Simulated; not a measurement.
# Cd6Tm2, PBE: a self-consistent calculation at fixed positions

Program: an electronic-structure code (development build), plane waves with its own PAW datasets. The cell matches entry 1524116 of the Crystallography Open Database, at 1.049 times its volume per atom.

## Input

Lengths are in Å, energies in eV and positions fractional. Keys for the starting density, mixing and convergence are left out.

```yaml
crystal:
  lattice:
    - [3.60876233, 5.39409117, 0.0]
    - [3.60876233, -5.39409117, 0.0]
    - [0.0, 0.0, -4.8723118]
  atoms:
    - { symbol: Cd, position: [0.8249, 0.1751, 0.75] }
    - { symbol: Cd, position: [0.1751, 0.8249, 0.25] }
    - { symbol: Cd, position: [0.3079, 0.1179, 0.75] }
    - { symbol: Cd, position: [0.6921, 0.8821, 0.25] }
    - { symbol: Cd, position: [0.1179, 0.3079, 0.25] }
    - { symbol: Cd, position: [0.8821, 0.6921, 0.75] }
    - { symbol: Tm, position: [0.3679, 0.6321, 0.75], spin: 2.0 }
    - { symbol: Tm, position: [0.6321, 0.3679, 0.25], spin: 2.0 }
kpoints:
  mp_grid: { grid: [3, 3, 4], shift: [0.5, 0.5, 0.0] }
magnetization:
  spin_polarized: true
scf:
  occupations: { method: fermi_dirac }
hamiltonian:
  pseudopotentials: { kind: paw }
  xc: pbe
basis:
  ecutwfc: 420
```

## Result

- Free energy: -75352.2261 eV per cell, -9419.0283 eV per atom (its zero depends on the PAW datasets)
- Energy extrapolated to zero smearing: -75351.9665 eV per cell
- Valence electrons: 166
- k-points at the start of the run: 19 (the crystal's symmetry wasn't imposed)
- Spin: collinear
- Total spin moment of the cell: about 2.7 μB

Electrons near each atom are the smooth valence density's integral over a sphere (radii in Å: Cd 1.40, Tm 1.40). The spheres may overlap, only waves up to 11 Å⁻¹ are summed, and the values aren't ionic charges. The spin moments are the program's own, from other spheres that don't overlap.

| Atom | Electrons | Spin moment, μB |
|---|---|---|
| Cd 1 | 18.78 | 0.00 |
| Cd 2 | 18.78 | 0.00 |
| Cd 3 | 18.78 | 0.00 |
| Cd 4 | 18.78 | 0.00 |
| Cd 5 | 18.78 | 0.00 |
| Cd 6 | 18.78 | 0.00 |
| Tm 7 | 20.81 | 1.34 |
| Tm 8 | 20.81 | 1.34 |

Long-wave Fourier components of the smooth valence density, as its integral over the cell times exp(-iG·r), in electrons:

| h k l | d, Å | Re | Im |
|---|---|---|---|
| 0 1 0 | 5.999 | 2.28 | 0.00 |
| 1 0 0 | 5.999 | 2.28 | 0.00 |
| 1 -1 0 | 5.394 | 1.60 | 0.00 |
| 0 1 1 | 3.782 | -6.62 | 0.00 |
| 0 1 -1 | 3.782 | 6.62 | 0.00 |
| 1 0 1 | 3.782 | 6.62 | 0.00 |
| 1 0 -1 | 3.782 | -6.62 | 0.00 |
| 1 -1 1 | 3.616 | -2.79 | 0.00 |
| 1 -1 -1 | 3.616 | 2.79 | 0.00 |
| 1 1 0 | 3.609 | 10.9 | 0.00 |
| 1 -2 0 | 3.219 | -4.75 | 0.00 |
| 2 -1 0 | 3.219 | -4.75 | 0.00 |
| 0 2 0 | 2.999 | -36.4 | 0.00 |
| 2 0 0 | 2.999 | -36.4 | 0.00 |

This state isn't known to be the ground state. An open f shell has many self-consistent states, and a run often ends in a higher one.
